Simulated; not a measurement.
# Pd5Sm, PBE: a self-consistent calculation at fixed positions

Program: an electronic-structure code (development build), plane waves with its own PAW datasets. The cell is a known structure type with other elements put in, then strained and with its atoms displaced. It was generated, and needn't be a real material.

## Input

Lengths are in Å, energies in eV and positions fractional. Keys for the starting density, mixing and convergence are left out.

```yaml
crystal:
  lattice:
    - [2.759839, 4.703014, 0.003488]
    - [-2.674581, 4.65379, 0.025358]
    - [-0.017002, 0.012947, 4.165645]
  atoms:
    - { symbol: Pd, position: [0.317789, 0.346691, 0.023978] }
    - { symbol: Pd, position: [0.639669, 0.680377, 0.018048] }
    - { symbol: Sm, position: [0.015594, 0.981424, 0.987891] }
    - { symbol: Pd, position: [0.498459, 0.500568, 0.479592] }
    - { symbol: Pd, position: [0.518166, 0.01675, 0.534131] }
    - { symbol: Pd, position: [0.995392, 0.499685, 0.539086] }
kpoints:
  mp_grid: { grid: [4, 4, 4], shift: [0.5, 0.0, 0.0] }
magnetization:
  spin_polarized: false
scf:
  occupations: { method: fermi_dirac }
  lower_state_search: "off"
hamiltonian:
  pseudopotentials: { kind: paw }
  xc: pbe
basis:
  ecutwfc: 420
```

## Result

- Free energy: -43106.4277 eV per cell, -7184.4046 eV per atom (its zero depends on the PAW datasets)
- Energy extrapolated to zero smearing: -43105.9498 eV per cell
- Valence electrons: 106
- k-points at the start of the run: 32
- Spin: not polarised

Electrons near each atom are the smooth valence density's integral over a sphere (radii in Å: Pd 1.40, Sm 1.40). The spheres may overlap, only waves up to 11 Å⁻¹ are summed, and the values aren't ionic charges.

| Atom | Electrons |
|---|---|
| Pd 1 | 17.54 |
| Pd 2 | 17.50 |
| Sm 3 | 13.62 |
| Pd 4 | 17.55 |
| Pd 5 | 17.49 |
| Pd 6 | 17.45 |

Long-wave Fourier components of the smooth valence density, as its integral over the cell times exp(-iG·r), in electrons:

| h k l | d, Å | Re | Im |
|---|---|---|---|
| 1 0 0 | 4.736 | -18.7 | -1.30 |
| 1 1 0 | 4.678 | -16.6 | 2.42 |
| 0 1 0 | 4.662 | -18.0 | 1.13 |
| 0 0 1 | 4.165 | -2.40 | 1.79 |
| 1 0 -1 | 3.134 | 9.25 | -8.32 |
| 0 1 1 | 3.122 | 8.89 | 6.78 |
| 1 0 1 | 3.122 | 7.37 | 0.13 |
| 1 1 1 | 3.121 | 8.82 | -7.45 |
| 1 1 -1 | 3.101 | 9.07 | 2.05 |
| 0 1 -1 | 3.091 | 8.90 | -0.12 |
| 2 1 0 | 2.726 | 17.4 | -1.05 |
| 1 -1 0 | 2.717 | 17.6 | 2.93 |
| 1 2 0 | 2.684 | 18.5 | 3.96 |
| 2 0 0 | 2.368 | 26.1 | -4.78 |

This state isn't known to be the ground state.
